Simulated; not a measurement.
# Ga2Ir2Mn2, PBE: a self-consistent calculation at fixed positions

Program: an electronic-structure code (development build), plane waves with its own PAW datasets. The cell is a known structure type with other elements put in, then strained and with its atoms displaced. It was generated, and needn't be a real material.

## Input

Lengths are in Å, energies in eV and positions fractional. Keys for the starting density, mixing and convergence are left out.

```yaml
crystal:
  lattice:
    - [4.442974, 0.016014, -0.007766]
    - [-2.207619, 3.757774, 0.026734]
    - [-0.010005, 0.033994, 5.831053]
  atoms:
    - { symbol: Ga, position: [0.327794, 0.657421, 0.751174] }
    - { symbol: Ga, position: [0.670189, 0.332706, 0.273082] }
    - { symbol: Ir, position: [0.356172, 0.674493, 0.248928] }
    - { symbol: Ir, position: [0.666462, 0.330183, 0.748188] }
    - { symbol: Mn, position: [0.019292, 0.014195, 0.995012] }
    - { symbol: Mn, position: [0.003271, 0.02072, 0.50569] }
kpoints:
  mp_grid: { grid: [5, 5, 3], shift: [0.5, 0.0, 0.0] }
magnetization:
  spin_polarized: false
scf:
  occupations: { method: fermi_dirac }
  lower_state_search: "off"
hamiltonian:
  pseudopotentials: { kind: paw }
  xc: pbe
basis:
  ecutwfc: 420
```

## Result

- Free energy: -39232.4009 eV per cell, -6538.7335 eV per atom (its zero depends on the PAW datasets)
- Energy extrapolated to zero smearing: -39232.1452 eV per cell
- Valence electrons: 90
- k-points at the start of the run: 38
- Spin: not polarised

Electrons near each atom are the smooth valence density's integral over a sphere (radii in Å: Ga 1.40, Ir 1.40, Mn 1.40). The spheres may overlap, only waves up to 11 Å⁻¹ are summed, and the values aren't ionic charges.

| Atom | Electrons |
|---|---|
| Ga 1 | 12.24 |
| Ga 2 | 12.23 |
| Ir 3 | 15.85 |
| Ir 4 | 15.88 |
| Mn 5 | 14.12 |
| Mn 6 | 14.14 |

Long-wave Fourier components of the smooth valence density, as its integral over the cell times exp(-iG·r), in electrons:

| h k l | d, Å | Re | Im |
|---|---|---|---|
| 0 0 1 | 5.831 | -1.66 | 1.02 |
| 1 0 0 | 3.839 | 0.21 | -0.76 |
| 1 -1 0 | 3.814 | 1.99 | 1.81 |
| 0 1 0 | 3.765 | 1.40 | -2.74 |
| 1 0 1 | 3.211 | -0.42 | -0.46 |
| 1 -1 -1 | 3.205 | -1.72 | -0.15 |
| 1 0 -1 | 3.202 | 1.53 | -4.55 |
| 0 1 1 | 3.180 | 3.49 | 1.75 |
| 1 -1 1 | 3.179 | 3.19 | -0.12 |
| 0 1 -1 | 3.146 | -1.99 | 1.93 |
| 0 0 2 | 2.915 | -16.5 | 2.25 |
| 1 -1 -2 | 2.326 | 29.6 | 0.97 |
| 1 0 2 | 2.325 | 30.7 | -2.50 |
| 0 1 2 | 2.319 | 33.4 | -3.11 |

This state isn't known to be the ground state.
